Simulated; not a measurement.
# Ba6Al6Ge6H6, r2SCAN: a self-consistent calculation at fixed positions

Program: an electronic-structure code (development build), plane waves with its own PAW datasets. The cell is a slab in vacuum. It was generated, and needn't be a real material.

## Input

Lengths are in Å, energies in eV and positions fractional. Keys for the starting density, mixing and convergence are left out.

```yaml
crystal:
  lattice:
    - [4.256747, 0.0, 0.0]
    - [2.14728, 3.68582, 0.0]
    - [0.0, 0.0, 45.20582236]
  atoms:
    - { symbol: Ba, position: [0.988444, 0.978068, 0.25033411] }
    - { symbol: Ba, position: [0.995267, 0.996941, 0.36232211] }
    - { symbol: Ba, position: [0.984401, 0.002475, 0.47525643] }
    - { symbol: Ba, position: [0.015222, 0.940942, 0.58953107] }
    - { symbol: Ba, position: [0.005083, 0.969346, 0.69967193] }
    - { symbol: Ba, position: [0.982887, 0.951689, 0.81197112] }
    - { symbol: Al, position: [0.665184, 0.68314, 0.20080603] }
    - { symbol: Al, position: [0.673302, 0.622628, 0.3117822] }
    - { symbol: Al, position: [0.652023, 0.653578, 0.42456911] }
    - { symbol: Al, position: [0.699549, 0.615161, 0.53661444] }
    - { symbol: Al, position: [0.638458, 0.642233, 0.64830671] }
    - { symbol: Al, position: [0.671027, 0.639314, 0.75969507] }
    - { symbol: Ge, position: [0.346324, 0.308614, 0.18802888] }
    - { symbol: Ge, position: [0.336144, 0.325944, 0.30199323] }
    - { symbol: Ge, position: [0.32664, 0.322365, 0.41419052] }
    - { symbol: Ge, position: [0.309711, 0.322702, 0.52530408] }
    - { symbol: Ge, position: [0.341644, 0.318551, 0.63742038] }
    - { symbol: Ge, position: [0.311032, 0.310439, 0.75074506] }
    - { symbol: H, position: [0.67459, 0.638436, 0.23553147] }
    - { symbol: H, position: [0.673938, 0.645767, 0.3494203] }
    - { symbol: H, position: [0.656808, 0.675755, 0.46070038] }
    - { symbol: H, position: [0.653413, 0.629983, 0.57164925] }
    - { symbol: H, position: [0.681218, 0.639312, 0.68473189] }
    - { symbol: H, position: [0.657831, 0.610253, 0.79832954] }
kpoints:
  mp_grid: { grid: [5, 5, 1], shift: [0.5, 0.0, 0.0] }
magnetization:
  spin_polarized: false
scf:
  occupations: { method: fermi_dirac, width: 0.0274 }
  lower_state_search: "off"
hamiltonian:
  pseudopotentials: { kind: paw }
  xc: r2scan
efield:
  axis: 3
  dipole_correction: true
basis:
  ecutwfc: 500
```

## Result

- Free energy: -64953.3925 eV per cell, -2706.3914 eV per atom (its zero depends on the PAW datasets)
- Energy extrapolated to zero smearing: -64953.3811 eV per cell
- Valence electrons: 168
- k-points at the start of the run: 13
- Spin: not polarised

Electrons near each atom are the smooth valence density's integral over a sphere (radii in Å: Ba 1.40, Al 1.40, Ge 1.40, H 0.66). The spheres may overlap, only waves up to 11 Å⁻¹ are summed, and the values aren't ionic charges.

| Atom | Electrons |
|---|---|
| Ba 1 | 7.43 |
| Ba 2 | 7.42 |
| Ba 3 | 7.44 |
| Ba 4 | 7.43 |
| Ba 5 | 7.43 |
| Ba 6 | 7.39 |
| Al 7 | 2.35 |
| Al 8 | 2.30 |
| Al 9 | 2.34 |
| Al 10 | 2.37 |
| Al 11 | 2.33 |
| Al 12 | 2.28 |
| Ge 13 | 12.96 |
| Ge 14 | 13.22 |
| Ge 15 | 13.21 |
| Ge 16 | 13.22 |
| Ge 17 | 13.23 |
| Ge 18 | 13.20 |
| H 19 | 0.74 |
| H 20 | 0.72 |
| H 21 | 0.73 |
| H 22 | 0.74 |
| H 23 | 0.73 |
| H 24 | 0.71 |

Long-wave Fourier components of the smooth valence density, as the integral over the cell of the density times exp(-iG·r), in electrons:

| h k l | d, Å | Re | Im |
|---|---|---|---|
| 0 0 1 | 45.206 | -67.8 | -2.29 |
| 0 0 2 | 22.603 | -35.0 | -2.80 |
| 0 0 3 | 15.069 | -1.71 | -0.47 |
| 0 0 4 | 11.302 | 15.6 | 3.31 |
| 0 0 5 | 9.041 | 14.4 | 4.27 |
| 0 0 6 | 7.534 | 2.31 | 2.32 |
| 0 0 7 | 6.458 | -8.78 | -9.40 |
| 0 0 8 | 5.651 | -5.88 | -18.2 |
| 0 0 9 | 5.023 | -10.9 | 38.3 |
| 0 0 10 | 4.521 | 10.3 | -13.6 |
| 0 0 11 | 4.110 | 10.7 | -5.41 |
| 0 0 12 | 3.767 | 3.81 | -2.85 |
| 1 1 0 | 3.695 | -15.8 | 47.3 |
| 0 1 0 | 3.686 | -6.41 | -46.4 |

This state isn't known to be the ground state.
